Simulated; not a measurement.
# BrSc, a composed functional: a self-consistent calculation at fixed positions

Program: an electronic-structure code (development build), plane waves with its own PAW datasets. The cell is a known structure type with other elements put in, then strained and with its atoms displaced. It was generated, and needn't be a real material.

## Input

Lengths are in Å, energies in eV and positions fractional. Keys for the starting density, mixing and convergence are left out.

```yaml
crystal:
  lattice:
    - [-0.008142, 2.889673, 2.871577]
    - [2.820837, 0.03853, 2.824905]
    - [2.840363, 2.862528, 0.019004]
  atoms:
    - { symbol: Br, position: [0.457199, 0.527767, 0.551981] }
    - { symbol: Sc, position: [0.979852, 0.02955, 0.011413] }
kpoints:
  mp_grid: { grid: [5, 6, 6], shift: [0.5, 0.0, 0.5] }
magnetization:
  spin_polarized: false
scf:
  occupations: { method: fermi_dirac, width: 0.1484 }
  lower_state_search: "off"
hamiltonian:
  pseudopotentials: { kind: paw }
  xc: { exchange: { rpw86: 0.32, b88: 0.68 }, correlation: pbe }
basis:
  ecutwfc: 420
```

## Result

- Free energy: -4949.0610 eV per cell, -2474.5305 eV per atom (its zero depends on the PAW datasets)
- Energy extrapolated to zero smearing: -4948.9821 eV per cell
- Valence electrons: 18
- k-points at the start of the run: 90
- Spin: not polarised

Electrons near each atom are the smooth valence density's integral over a sphere (radii in Å: Br 1.40, Sc 1.40). The spheres may overlap, only waves up to 11 Å⁻¹ are summed, and the values aren't ionic charges.

| Atom | Electrons |
|---|---|
| Br 1 | 6.21 |
| Sc 2 | 9.56 |

Long-wave Fourier components of the smooth valence density, as its integral over the cell times exp(-iG·r), in electrons:

| h k l | d, Å | Re | Im |
|---|---|---|---|
| 1 0 0 | 3.315 | 3.63 | -0.04 |
| 1 1 1 | 3.302 | 3.59 | -0.12 |
| 0 0 1 | 3.273 | 3.71 | 0.60 |
| 0 1 0 | 3.243 | 3.47 | -0.69 |
| 1 0 1 | 2.856 | 8.62 | 0.20 |
| 1 1 0 | 2.838 | 8.53 | -0.13 |
| 0 1 1 | 2.835 | 8.04 | -2.72 |
| 2 1 1 | 2.037 | 5.15 | 0.01 |
| 1 1 2 | 2.016 | 4.82 | -1.29 |
| 1 0 -1 | 2.015 | 4.80 | 1.29 |
| 1 -1 0 | 2.008 | 4.71 | 1.63 |
| 1 2 1 | 1.996 | 4.65 | -1.60 |
| 0 1 -1 | 1.990 | 4.87 | -0.35 |
| 2 1 2 | 1.732 | 3.08 | -0.19 |

This state isn't known to be the ground state.
